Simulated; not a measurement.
# Ho10Pb6, LDA: a self-consistent calculation at fixed positions

Program: an electronic-structure code (development build), plane waves with its own PAW datasets. The cell matches entry 2310216 of the Crystallography Open Database, at 1.002 times its volume per atom.

## Input

Lengths are in Å, energies in eV and positions fractional. Keys for the starting density, mixing and convergence are left out.

```yaml
crystal:
  lattice:
    - [8.91954372, 0.0, 0.0]
    - [-4.45977186, 7.72455498, 0.0]
    - [0.0, 0.0, 6.54433376]
  atoms:
    - { symbol: Ho, position: [0.3333, 0.6667, 0.0] }
    - { symbol: Ho, position: [0.6666, 0.3333, 0.5] }
    - { symbol: Ho, position: [0.6667, 0.3333, 0.0] }
    - { symbol: Ho, position: [0.3334, 0.6667, 0.5] }
    - { symbol: Ho, position: [0.238, 0.0, 0.25] }
    - { symbol: Ho, position: [0.238, 0.238, 0.75] }
    - { symbol: Ho, position: [0.0, 0.238, 0.25] }
    - { symbol: Ho, position: [0.762, 0.0, 0.75] }
    - { symbol: Ho, position: [0.762, 0.762, 0.25] }
    - { symbol: Ho, position: [0.0, 0.762, 0.75] }
    - { symbol: Pb, position: [0.606, 0.0, 0.25] }
    - { symbol: Pb, position: [0.606, 0.606, 0.75] }
    - { symbol: Pb, position: [0.0, 0.606, 0.25] }
    - { symbol: Pb, position: [0.394, 0.0, 0.75] }
    - { symbol: Pb, position: [0.394, 0.394, 0.25] }
    - { symbol: Pb, position: [0.0, 0.394, 0.75] }
kpoints:
  mp_grid: { grid: [3, 3, 3], shift: [0.0, 0.0, 0.0] }
magnetization:
  spin_polarized: false
scf:
  occupations: { method: fermi_dirac }
hamiltonian:
  pseudopotentials: { kind: paw }
  xc: lda
basis:
  ecutwfc: 420
```

## Result

- Free energy: -180600.5650 eV per cell, -11287.5353 eV per atom (its zero depends on the PAW datasets)
- Energy extrapolated to zero smearing: -180597.1368 eV per cell
- Valence electrons: 294
- k-points at the start of the run: 10
- Spin: not polarised

Electrons near each atom are the smooth valence density's integral over a sphere (radii in Å: Ho 1.40, Pb 1.40). The spheres may overlap, only waves up to 11 Å⁻¹ are summed, and the values aren't ionic charges.

| Atom | Electrons |
|---|---|
| Ho 1 | 19.02 |
| Ho 2 | 19.02 |
| Ho 3 | 19.02 |
| Ho 4 | 19.02 |
| Ho 5 | 18.94 |
| Ho 6 | 18.94 |
| Ho 7 | 18.94 |
| Ho 8 | 18.94 |
| Ho 9 | 18.94 |
| Ho 10 | 18.94 |
| Pb 11 | 12.30 |
| Pb 12 | 12.30 |
| Pb 13 | 12.30 |
| Pb 14 | 12.30 |
| Pb 15 | 12.30 |
| Pb 16 | 12.30 |

Long-wave Fourier components of the smooth valence density, as its integral over the cell times exp(-iG·r), in electrons:

| h k l | d, Å | Re | Im |
|---|---|---|---|
| 0 1 0 | 7.725 | -8.66 | 0.00 |
| 1 0 0 | 7.725 | -8.67 | 0.00 |
| 1 -1 0 | 7.725 | -8.67 | 0.00 |
| 1 1 0 | 4.460 | 11.3 | 0.00 |
| 1 -2 0 | 4.460 | 11.3 | 0.00 |
| 2 -1 0 | 4.460 | 11.3 | 0.00 |
| 0 2 0 | 3.862 | -34.5 | 0.00 |
| 2 0 0 | 3.862 | -34.5 | 0.00 |
| 2 -2 0 | 3.862 | -34.5 | 0.00 |
| 1 1 1 | 3.685 | -16.3 | 0.00 |
| 1 1 -1 | 3.685 | 16.3 | 0.00 |
| 1 -2 1 | 3.685 | -16.3 | 0.00 |
| 1 -2 -1 | 3.685 | 16.3 | 0.00 |
| 2 -1 1 | 3.685 | 16.3 | 0.00 |

This state isn't known to be the ground state.
